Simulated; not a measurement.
# CdRu3Br, PBEsol with spin-orbit coupling: a self-consistent calculation at fixed positions

Program: an electronic-structure code (development build), plane waves with its own PAW datasets. The cell is a known structure type with other elements put in, then strained and with its atoms displaced. It was generated, and needn't be a real material.

## Input

Lengths are in Å, energies in eV and positions fractional. Keys for the starting density, mixing and convergence are left out.

```yaml
crystal:
  lattice:
    - [4.499637, -0.039172, -0.042937]
    - [-0.039172, 4.469347, 0.061335]
    - [-0.042937, 0.061335, 4.491092]
  atoms:
    - { symbol: Cd, position: [0.964071, 0.983031, 0.000161] }
    - { symbol: Ru, position: [0.919973, 0.493848, 0.529885] }
    - { symbol: Ru, position: [0.551202, 0.999411, 0.504094] }
    - { symbol: Ru, position: [0.489453, 0.449347, 0.019303] }
    - { symbol: Br, position: [0.45992, 0.470648, 0.484136] }
kpoints:
  mp_grid: { grid: [4, 4, 4], shift: [0.0, 0.0, 0.5] }
magnetization:
  noncollinear: true
  spin_orbit: true
scf:
  occupations: { method: fermi_dirac }
hamiltonian:
  pseudopotentials: { kind: paw_fr }
  xc: pbesol
basis:
  ecutwfc: 420
```

## Result

- Free energy: -28370.1374 eV per cell, -5674.0275 eV per atom (its zero depends on the PAW datasets)
- Energy extrapolated to zero smearing: -28370.0266 eV per cell
- Valence electrons: 75
- k-points at the start of the run: 32
- Spin: spinor wavefunctions, with every site's spin moment under 0.01 μB

Electrons near each atom are the smooth valence density's integral over a sphere (radii in Å: Cd 1.40, Ru 1.40, Br 1.40). The spheres may overlap, only waves up to 11 Å⁻¹ are summed, and the values aren't ionic charges.

| Atom | Electrons |
|---|---|
| Cd 1 | 18.64 |
| Ru 2 | 15.43 |
| Ru 3 | 15.36 |
| Ru 4 | 15.36 |
| Br 5 | 7.93 |

Long-wave Fourier components of the smooth valence density, as its integral over the cell times exp(-iG·r), in electrons:

| h k l | d, Å | Re | Im |
|---|---|---|---|
| 1 0 0 | 4.498 | -1.79 | 11.9 |
| 0 0 1 | 4.489 | -0.44 | 0.65 |
| 0 1 0 | 4.468 | 0.06 | -3.49 |
| 0 1 1 | 3.211 | 6.64 | -0.90 |
| 1 0 -1 | 3.208 | 8.49 | -7.91 |
| 1 -1 0 | 3.197 | 7.96 | -2.06 |
| 1 0 1 | 3.148 | 6.05 | -1.90 |
| 1 1 0 | 3.143 | 6.88 | 7.48 |
| 0 1 -1 | 3.125 | 7.24 | -0.60 |
| 1 -1 -1 | 2.646 | 33.3 | 3.18 |
| 1 1 1 | 2.582 | 33.2 | 5.12 |
| 1 1 -1 | 2.568 | 30.6 | 10.4 |
| 1 -1 1 | 2.565 | 33.2 | -2.45 |
| 2 0 0 | 2.249 | 26.7 | 7.94 |

This state isn't known to be the ground state.
